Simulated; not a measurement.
# P4Ir4Ba2, r2SCAN: a self-consistent calculation at fixed positions

Program: an electronic-structure code (development build), plane waves with its own PAW datasets. The cell is strained, with displaced atoms. It was generated, and needn't be a real material.

## Input

Lengths are in Å, energies in eV and positions fractional. Keys for the starting density, mixing and convergence are left out.

```yaml
crystal:
  lattice:
    - [-1.947804, 1.933521, 6.254636]
    - [3.945367, 0.040791, 0.002814]
    - [0.081583, 7.887744, -0.022623]
  atoms:
    - { symbol: P, position: [0.710074, 0.367342, 0.321054] }
    - { symbol: P, position: [0.70892, 0.343073, 0.810167] }
    - { symbol: P, position: [0.301089, 0.650452, 0.175205] }
    - { symbol: P, position: [0.296379, 0.656659, 0.678516] }
    - { symbol: Ir, position: [0.496668, 0.241007, 0.621571] }
    - { symbol: Ir, position: [0.503341, 0.242139, 0.124676] }
    - { symbol: Ir, position: [0.499158, 0.752263, 0.877671] }
    - { symbol: Ir, position: [0.495346, 0.748956, 0.372674] }
    - { symbol: Ba, position: [0.008907, 0.008014, 0.998995] }
    - { symbol: Ba, position: [0.996926, 0.999346, 0.497338] }
kpoints:
  mp_grid: { grid: [3, 5, 3], shift: [0.0, 0.0, 0.5] }
magnetization:
  spin_polarized: false
scf:
  occupations: { method: fermi_dirac }
  lower_state_search: "off"
hamiltonian:
  pseudopotentials: { kind: paw }
  xc: r2scan
basis:
  ecutwfc: 500
```

## Result

- Free energy: -62770.1061 eV per cell, -6277.0106 eV per atom (its zero depends on the PAW datasets)
- Energy extrapolated to zero smearing: -62770.0245 eV per cell
- Valence electrons: 108
- k-points at the start of the run: 23
- Spin: not polarised

Electrons near each atom are the smooth valence density's integral over a sphere (radii in Å: P 1.39, Ir 1.40, Ba 1.40). The spheres may overlap, only waves up to 11 Å⁻¹ are summed, and the values aren't ionic charges.

| Atom | Electrons |
|---|---|
| P 1 | 5.12 |
| P 2 | 5.11 |
| P 3 | 5.31 |
| P 4 | 5.21 |
| Ir 5 | 16.41 |
| Ir 6 | 16.37 |
| Ir 7 | 16.38 |
| Ir 8 | 16.39 |
| Ba 9 | 7.40 |
| Ba 10 | 7.40 |

Long-wave Fourier components of the smooth valence density, as the integral over the cell of the density times exp(-iG·r), in electrons:

| h k l | d, Å | Re | Im |
|---|---|---|---|
| 0 0 1 | 7.535 | -0.06 | -0.49 |
| 1 0 0 | 6.262 | -49.0 | -0.69 |
| 1 0 1 | 5.717 | -0.02 | 0.34 |
| 1 0 -1 | 4.239 | -0.28 | -0.50 |
| 0 0 2 | 3.767 | 3.45 | -0.11 |
| 0 1 0 | 3.764 | 4.74 | -0.01 |
| 1 -1 0 | 3.761 | 1.38 | 0.09 |
| 1 0 2 | 3.755 | 3.52 | -0.07 |
| 0 1 1 | 3.522 | 0.54 | 0.68 |
| 1 -1 1 | 3.464 | -0.20 | 0.47 |
| 1 -1 -1 | 3.274 | -0.28 | 0.69 |
| 2 0 1 | 3.251 | 0.08 | -2.01 |
| 0 1 -1 | 3.232 | -0.03 | -0.20 |
| 2 0 0 | 3.131 | 41.7 | 0.81 |

This state isn't known to be the ground state.
